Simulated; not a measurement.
# ZnGe, r2SCAN: a self-consistent calculation at fixed positions

Program: an electronic-structure code (development build), plane waves with its own PAW datasets. The cell is a known structure type with other elements put in, at an estimated volume. It was generated, and needn't be a real material.

## Input

Lengths are in Å, energies in eV and positions fractional. Keys for the starting density, mixing and convergence are left out.

```yaml
crystal:
  lattice:
    - [3.261897, 0.0, 0.0]
    - [0.0, 3.261897, 0.0]
    - [0.0, 0.0, 3.261897]
  atoms:
    - { symbol: Zn, position: [0.5, 0.5, 0.5] }
    - { symbol: Ge, position: [0.0, 0.0, 0.0] }
kpoints:
  mp_grid: { grid: [6, 6, 6], shift: [0.0, 0.0, 0.0] }
magnetization:
  spin_polarized: false
scf:
  occupations: { method: fermi_dirac }
  lower_state_search: "off"
hamiltonian:
  pseudopotentials: { kind: paw }
  xc: r2scan
basis:
  ecutwfc: 500
```

## Result

- Free energy: -7627.7419 eV per cell, -3813.8709 eV per atom (its zero depends on the PAW datasets)
- Energy extrapolated to zero smearing: -7627.7196 eV per cell
- Valence electrons: 26
- k-points at the start of the run: 20
- Spin: not polarised

Electrons near each atom are the smooth valence density's integral over a sphere (radii in Å: Zn 1.40, Ge 1.40). The spheres may overlap, only waves up to 11 Å⁻¹ are summed, and the values aren't ionic charges.

| Atom | Electrons |
|---|---|
| Zn 1 | 11.13 |
| Ge 2 | 12.72 |

Long-wave Fourier components of the smooth valence density, as its integral over the cell times exp(-iG·r), in electrons:

| h k l | d, Å | Re | Im |
|---|---|---|---|
| 0 0 1 | 3.262 | 1.30 | 0.00 |
| 0 1 0 | 3.262 | 1.30 | 0.00 |
| 1 0 0 | 3.262 | 1.30 | 0.00 |
| 0 1 1 | 2.307 | 15.2 | 0.00 |
| 0 1 -1 | 2.307 | 15.2 | 0.00 |
| 1 0 1 | 2.307 | 15.2 | 0.00 |
| 1 0 -1 | 2.307 | 15.2 | 0.00 |
| 1 1 0 | 2.307 | 15.2 | 0.00 |
| 1 -1 0 | 2.307 | 15.2 | 0.00 |
| 1 1 1 | 1.883 | 0.84 | 0.00 |
| 1 1 -1 | 1.883 | 0.84 | 0.00 |
| 1 -1 1 | 1.883 | 0.84 | 0.00 |
| 1 -1 -1 | 1.883 | 0.84 | 0.00 |
| 0 0 2 | 1.631 | 11.4 | 0.00 |

This state isn't known to be the ground state.
